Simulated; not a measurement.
# Pb4Si4, PBE: a self-consistent calculation at fixed positions

Program: an electronic-structure code (development build), plane waves with its own PAW datasets. The cell is a known structure type with other elements put in, at an estimated volume. It was generated, and needn't be a real material.

## Input

Lengths are in Å, energies in eV and positions fractional. Keys for the starting density, mixing and convergence are left out.

```yaml
crystal:
  lattice:
    - [5.555301, 0.0, 0.0]
    - [0.0, 5.555301, 0.0]
    - [0.0, 0.0, 5.555301]
  atoms:
    - { symbol: Pb, position: [0.14, 0.14, 0.14] }
    - { symbol: Pb, position: [0.36, 0.86, 0.64] }
    - { symbol: Pb, position: [0.64, 0.36, 0.86] }
    - { symbol: Pb, position: [0.86, 0.64, 0.36] }
    - { symbol: Si, position: [0.84, 0.84, 0.84] }
    - { symbol: Si, position: [0.66, 0.16, 0.34] }
    - { symbol: Si, position: [0.34, 0.66, 0.16] }
    - { symbol: Si, position: [0.16, 0.34, 0.66] }
kpoints:
  mp_grid: { grid: [3, 3, 3], shift: [0.0, 0.0, 0.0] }
magnetization:
  spin_polarized: false
scf:
  occupations: { method: fermi_dirac, width: 0.1196 }
  lower_state_search: "off"
hamiltonian:
  pseudopotentials: { kind: paw }
  xc: pbe
basis:
  ecutwfc: 420
```

## Result

- Free energy: -50163.4633 eV per cell, -6270.4329 eV per atom (its zero depends on the PAW datasets)
- Energy extrapolated to zero smearing: -50163.3372 eV per cell
- Valence electrons: 72
- k-points at the start of the run: 4
- Spin: not polarised

Electrons near each atom are the smooth valence density's integral over a sphere (radii in Å: Pb 1.40, Si 1.40). The spheres may overlap, only waves up to 11 Å⁻¹ are summed, and the values aren't ionic charges.

| Atom | Electrons |
|---|---|
| Pb 1 | 12.12 |
| Pb 2 | 12.12 |
| Pb 3 | 12.12 |
| Pb 4 | 12.12 |
| Si 5 | 3.05 |
| Si 6 | 3.05 |
| Si 7 | 3.05 |
| Si 8 | 3.05 |

Long-wave Fourier components of the smooth valence density, as its integral over the cell times exp(-iG·r), in electrons:

| h k l | d, Å | Re | Im |
|---|---|---|---|
| 0 1 1 | 3.928 | 0.00 | -15.1 |
| 0 1 -1 | 3.928 | 0.00 | -15.1 |
| 1 0 1 | 3.928 | 0.00 | -15.1 |
| 1 0 -1 | 3.928 | 0.00 | 15.1 |
| 1 1 0 | 3.928 | 0.00 | -15.1 |
| 1 -1 0 | 3.928 | 0.00 | -15.1 |
| 1 1 1 | 3.207 | 8.99 | 11.6 |
| 1 1 -1 | 3.207 | 8.99 | -11.6 |
| 1 -1 1 | 3.207 | 8.99 | -11.6 |
| 1 -1 -1 | 3.207 | 8.99 | 11.6 |
| 0 0 2 | 2.778 | -6.48 | 0.00 |
| 0 2 0 | 2.778 | -6.48 | 0.00 |
| 2 0 0 | 2.778 | -6.48 | 0.00 |
| 0 1 2 | 2.484 | 0.00 | -14.1 |

This state isn't known to be the ground state.
